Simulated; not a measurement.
# Bi3Rh3N3, r2SCAN: a self-consistent calculation at fixed positions

Program: an electronic-structure code (development build), plane waves with its own PAW datasets. The cell is a known structure type with other elements put in, at an estimated volume. It was generated, and needn't be a real material.

## Input

Lengths are in Å, energies in eV and positions fractional. Keys for the starting density, mixing and convergence are left out.

```yaml
crystal:
  lattice:
    - [3.6125156, 6.25705683, 0.0]
    - [-3.6125156, 6.25705683, 0.0]
    - [0.0, 0.0, 3.53726472]
  atoms:
    - { symbol: Bi, position: [0.7349, 0.2651, 0.5] }
    - { symbol: Bi, position: [0.2651, 0.0, 0.5] }
    - { symbol: Bi, position: [0.0, 0.7349, 0.5] }
    - { symbol: Rh, position: [0.3333, 0.3334, 0.5] }
    - { symbol: Rh, position: [0.6667, 0.6666, 0.5] }
    - { symbol: "N", position: [0.40225, 0.59775, 0.0] }
    - { symbol: "N", position: [0.59775, 0.0, 0.0] }
    - { symbol: "N", position: [0.0, 0.40225, 0.0] }
    - { symbol: Rh, position: [0.0, 0.0, 0.0] }
kpoints:
  mp_grid: { grid: [3, 3, 5], shift: [0.0, 0.0, 0.5] }
magnetization:
  spin_polarized: false
scf:
  occupations: { method: fermi_dirac, width: 0.0453 }
  lower_state_search: "off"
hamiltonian:
  pseudopotentials: { kind: paw }
  xc: r2scan
basis:
  ecutwfc: 500
```

## Result

- Free energy: -57619.8789 eV per cell, -6402.2088 eV per atom (its zero depends on the PAW datasets)
- Energy extrapolated to zero smearing: -57619.8630 eV per cell
- Valence electrons: 111
- k-points at the start of the run: 12
- Spin: not polarised

Electrons near each atom are the smooth valence density's integral over a sphere (radii in Å: Bi 1.40, Rh 1.40, N 1.02). The spheres may overlap, only waves up to 11 Å⁻¹ are summed, and the values aren't ionic charges.

| Atom | Electrons |
|---|---|
| Bi 1 | 12.92 |
| Bi 2 | 12.91 |
| Bi 3 | 12.92 |
| Rh 4 | 15.97 |
| Rh 5 | 15.97 |
| N 6 | 4.28 |
| N 7 | 4.28 |
| N 8 | 4.28 |
| Rh 9 | 16.70 |

Long-wave Fourier components of the smooth valence density, as its integral over the cell times exp(-iG·r), in electrons:

| h k l | d, Å | Re | Im |
|---|---|---|---|
| 0 1 0 | 6.257 | 7.26 | 0.00 |
| 1 0 0 | 6.257 | 7.28 | 0.00 |
| 1 1 0 | 6.257 | 7.28 | 0.00 |
| 1 -1 0 | 3.612 | 20.9 | -12.4 |
| 1 2 0 | 3.612 | 20.9 | -12.4 |
| 2 1 0 | 3.612 | 20.9 | 12.4 |
| 0 0 1 | 3.537 | -28.3 | 0.00 |
| 0 2 0 | 3.128 | -2.04 | 0.00 |
| 2 0 0 | 3.128 | -2.07 | 0.00 |
| 2 2 0 | 3.128 | -2.07 | 0.00 |
| 0 1 1 | 3.079 | 13.3 | 0.00 |
| 0 1 -1 | 3.079 | 13.3 | 0.00 |
| 1 0 1 | 3.079 | 13.3 | 0.00 |
| 1 0 -1 | 3.079 | 13.3 | 0.00 |

This state isn't known to be the ground state.
